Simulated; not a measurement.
# Dy2Ag4In2, r2SCAN: a self-consistent calculation at fixed positions

Program: an electronic-structure code (development build), plane waves with its own PAW datasets. The cell matches entry 1509790 of the Crystallography Open Database, at 0.971 times its volume per atom.

## Input

Lengths are in Å, energies in eV and positions fractional. Keys for the starting density, mixing and convergence are left out.

```yaml
crystal:
  lattice:
    - [3.42165362, 3.42165362, 6.84330723]
    - [-3.42165362, 3.42165362, 0.0]
    - [3.42165362, 3.42165362, 0.0]
  atoms:
    - { symbol: Dy, position: [0.0, 0.0, 0.0], spin: 5.0 }
    - { symbol: Dy, position: [0.5, 0.5, 0.0], spin: -5.0 }
    - { symbol: Ag, position: [0.25, 0.0, 0.25], spin: 0.0 }
    - { symbol: Ag, position: [0.75, 0.5, 0.25], spin: 0.0 }
    - { symbol: Ag, position: [0.25, 0.5, 0.75], spin: 0.0 }
    - { symbol: Ag, position: [0.75, 0.0, 0.75], spin: 0.0 }
    - { symbol: In, position: [0.0, 0.5, 0.5], spin: 0.0 }
    - { symbol: In, position: [0.5, 0.0, 0.5], spin: 0.0 }
kpoints:
  mp_grid: { grid: [3, 4, 5], shift: [0.5, 0.5, 0.0] }
magnetization:
  spin_polarized: true
scf:
  occupations: { method: fermi_dirac }
hamiltonian:
  pseudopotentials: { kind: paw }
  xc: r2scan
basis:
  ecutwfc: 500
```

## Result

- Free energy: -62878.8680 eV per cell, -7859.8585 eV per atom (its zero depends on the PAW datasets)
- Energy extrapolated to zero smearing: -62878.7705 eV per cell
- Valence electrons: 142
- k-points at the start of the run: 16
- Spin: collinear
- Total spin moment of the cell: about 0.0 μB

Electrons near each atom are the smooth valence density's integral over a sphere (radii in Å: Dy 1.40, Ag 1.40, In 1.40). The spheres may overlap, only waves up to 11 Å⁻¹ are summed, and the values aren't ionic charges. The spin moments are the program's own, from other spheres that don't overlap.

| Atom | Electrons | Spin moment, μB |
|---|---|---|
| Dy 1 | 17.85 | 4.78 |
| Dy 2 | 17.85 | -4.78 |
| Ag 3 | 18.19 | 0.00 |
| Ag 4 | 18.19 | 0.00 |
| Ag 5 | 18.19 | 0.00 |
| Ag 6 | 18.19 | 0.00 |
| In 7 | 11.55 | -0.01 |
| In 8 | 11.55 | 0.01 |

Long-wave Fourier components of the smooth valence density, as its integral over the cell times exp(-iG·r), in electrons:

| h k l | d, Å | Re | Im |
|---|---|---|---|
| 0 0 1 | 3.951 | 11.0 | 0.00 |
| 1 1 0 | 3.951 | 11.1 | 0.00 |
| 1 -1 0 | 3.951 | 11.1 | 0.00 |
| 2 0 1 | 3.951 | 11.0 | 0.00 |
| 1 1 1 | 3.422 | -10.9 | 0.00 |
| 1 -1 1 | 3.422 | -10.9 | 0.00 |
| 2 0 0 | 3.422 | -10.9 | 0.00 |
| 0 2 0 | 2.420 | 75.0 | 0.00 |
| 2 0 2 | 2.420 | 74.9 | 0.00 |
| 3 1 1 | 2.420 | 75.0 | 0.00 |
| 3 -1 1 | 2.420 | 75.0 | 0.00 |
| 1 1 -1 | 2.420 | 75.0 | 0.00 |
| 1 -1 -1 | 2.420 | 75.0 | 0.00 |
| 0 2 1 | 2.063 | 8.02 | 0.00 |

This state isn't known to be the ground state. An open f shell has many self-consistent states, and a run often ends in a higher one.
